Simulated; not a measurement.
# Pt6Gd2, PBE: a self-consistent calculation at fixed positions

Program: an electronic-structure code (development build), plane waves with its own PAW datasets. The cell matches entry 1523412 of the Crystallography Open Database, at 0.990 times its volume per atom.

## Input

Lengths are in Å, energies in eV and positions fractional. Keys for the starting density, mixing and convergence are left out.

```yaml
crystal:
  lattice:
    - [8.15585811, 0.0, 0.0]
    - [0.0, 4.07792906, 0.0]
    - [0.0, 0.0, 4.07792906]
  atoms:
    - { symbol: Pt, position: [0.0, 0.5, 0.5] }
    - { symbol: Pt, position: [0.5, 0.5, 0.5] }
    - { symbol: Pt, position: [0.25, 0.0, 0.5] }
    - { symbol: Pt, position: [0.75, 0.0, 0.5] }
    - { symbol: Pt, position: [0.25, 0.5, 0.0] }
    - { symbol: Pt, position: [0.75, 0.5, 0.0] }
    - { symbol: Gd, position: [0.0, 0.0, 0.0], spin: 7.0 }
    - { symbol: Gd, position: [0.5, 0.0, 0.0], spin: 7.0 }
kpoints:
  mp_grid: { grid: [3, 5, 5], shift: [0.5, 0.5, 0.5] }
magnetization:
  spin_polarized: true
scf:
  occupations: { method: fermi_dirac }
hamiltonian:
  pseudopotentials: { kind: paw }
  xc: pbe
basis:
  ecutwfc: 420
```

## Result

- Free energy: -93809.9253 eV per cell, -11726.2407 eV per atom (its zero depends on the PAW datasets)
- Energy extrapolated to zero smearing: -93809.8309 eV per cell
- Valence electrons: 144
- k-points at the start of the run: 12
- Spin: collinear
- Total spin moment of the cell: about 14.1 μB

Electrons near each atom are the smooth valence density's integral over a sphere (radii in Å: Pt 1.40, Gd 1.40). The spheres may overlap, only waves up to 11 Å⁻¹ are summed, and the values aren't ionic charges. The spin moments are the program's own, from other spheres that don't overlap.

| Atom | Electrons | Spin moment, μB |
|---|---|---|
| Pt 1 | 17.05 | 0.01 |
| Pt 2 | 17.05 | 0.01 |
| Pt 3 | 17.05 | 0.01 |
| Pt 4 | 17.05 | 0.01 |
| Pt 5 | 17.05 | 0.01 |
| Pt 6 | 17.05 | 0.01 |
| Gd 7 | 16.06 | 6.92 |
| Gd 8 | 16.06 | 6.92 |

Long-wave Fourier components of the smooth valence density, as its integral over the cell times exp(-iG·r), in electrons:

| h k l | d, Å | Re | Im |
|---|---|---|---|
| 0 0 1 | 4.078 | -1.08 | 0.00 |
| 0 1 0 | 4.078 | -1.08 | 0.00 |
| 2 0 0 | 4.078 | -1.10 | 0.00 |
| 0 1 1 | 2.884 | -0.76 | 0.00 |
| 0 1 -1 | 2.884 | -0.76 | 0.00 |
| 2 0 1 | 2.884 | -0.77 | 0.00 |
| 2 0 -1 | 2.884 | -0.77 | 0.00 |
| 2 1 0 | 2.884 | -0.77 | 0.00 |
| 2 -1 0 | 2.884 | -0.77 | 0.00 |
| 2 1 1 | 2.354 | 65.4 | 0.00 |
| 2 1 -1 | 2.354 | 65.4 | 0.00 |
| 2 -1 1 | 2.354 | 65.4 | 0.00 |
| 2 -1 -1 | 2.354 | 65.4 | 0.00 |
| 0 0 2 | 2.039 | 52.8 | 0.00 |

This state isn't known to be the ground state.
